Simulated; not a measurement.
# F11Y2TiNa, PBE: a self-consistent calculation at fixed positions

Program: an electronic-structure code (development build), plane waves with its own PAW datasets. The cell is a slab in vacuum. It was generated, and needn't be a real material.

## Input

Lengths are in Å, energies in eV and positions fractional. Keys for the starting density, mixing and convergence are left out.

```yaml
crystal:
  lattice:
    - [7.857766, 0.0, 0.0]
    - [1.955241, -5.356277, 0.0]
    - [0.0, 0.0, 22.91865531]
  atoms:
    - { symbol: F, position: [0.047697, 0.374009, 0.53382896] }
    - { symbol: F, position: [0.133549, 0.787998, 0.40789342] }
    - { symbol: "Y", position: [0.023087, 0.629916, 0.59959817] }
    - { symbol: "Y", position: [0.433313, 0.664056, 0.59662402] }
    - { symbol: Ti, position: [0.594163, 0.115973, 0.48125492] }
    - { symbol: F, position: [0.701956, 0.647196, 0.6011356] }
    - { symbol: F, position: [0.832139, 0.945525, 0.53645301] }
    - { symbol: F, position: [0.458774, 0.941439, 0.53025295] }
    - { symbol: F, position: [0.342064, 0.200384, 0.42932548] }
    - { symbol: F, position: [0.718052, 0.254531, 0.4274561] }
    - { symbol: F, position: [0.179345, 0.795958, 0.548568] }
    - { symbol: F, position: [0.053514, 0.310716, 0.3988644] }
    - { symbol: Na, position: [0.131931, 0.072289, 0.48527589] }
    - { symbol: F, position: [0.485266, 0.365906, 0.53629962] }
    - { symbol: F, position: [0.681005, 0.706593, 0.42058803] }
kpoints:
  mp_grid: { grid: [3, 4, 1], shift: [0.0, 0.5, 0.0] }
magnetization:
  spin_polarized: false
scf:
  occupations: { method: fermi_dirac }
hamiltonian:
  pseudopotentials: { kind: paw }
  xc: pbe
basis:
  ecutwfc: 420
```

## Result

- Free energy: -20580.1480 eV per cell, -1372.0099 eV per atom (its zero depends on the PAW datasets)
- Energy extrapolated to zero smearing: -20579.9228 eV per cell
- Valence electrons: 120
- k-points at the start of the run: 6
- Spin: not polarised

Electrons near each atom are the smooth valence density's integral over a sphere (radii in Å: F 0.96, Y 1.40, Ti 1.40, Na 1.40). The spheres may overlap, only waves up to 11 Å⁻¹ are summed, and the values aren't ionic charges.

| Atom | Electrons |
|---|---|
| F 1 | 6.70 |
| F 2 | 6.41 |
| Y 3 | 8.85 |
| Y 4 | 8.95 |
| Ti 5 | 10.98 |
| F 6 | 6.71 |
| F 7 | 6.66 |
| F 8 | 6.72 |
| F 9 | 6.53 |
| F 10 | 6.56 |
| F 11 | 6.75 |
| F 12 | 6.38 |
| Na 13 | 8.60 |
| F 14 | 6.76 |
| F 15 | 6.46 |

Long-wave Fourier components of the smooth valence density, as its integral over the cell times exp(-iG·r), in electrons:

| h k l | d, Å | Re | Im |
|---|---|---|---|
| 0 0 1 | 22.919 | -108 | 4.54 |
| 0 0 2 | 11.459 | 76.2 | -6.86 |
| 0 0 3 | 7.640 | -36.5 | 6.71 |
| 1 0 0 | 7.381 | -1.86 | -3.83 |
| 1 0 1 | 7.026 | 2.85 | 0.72 |
| 1 0 -1 | 7.026 | 2.77 | 6.11 |
| 1 0 2 | 6.205 | -5.67 | 1.17 |
| 1 0 -2 | 6.205 | -4.53 | -6.26 |
| 0 0 4 | 5.730 | 1.52 | -5.77 |
| 0 1 0 | 5.356 | 4.82 | 3.56 |
| 1 0 3 | 5.308 | 9.37 | -0.29 |
| 1 0 -3 | 5.308 | 5.25 | 4.14 |
| 1 1 0 | 5.280 | -5.04 | 0.98 |
| 0 1 1 | 5.216 | -22.2 | -8.21 |

This state isn't known to be the ground state.
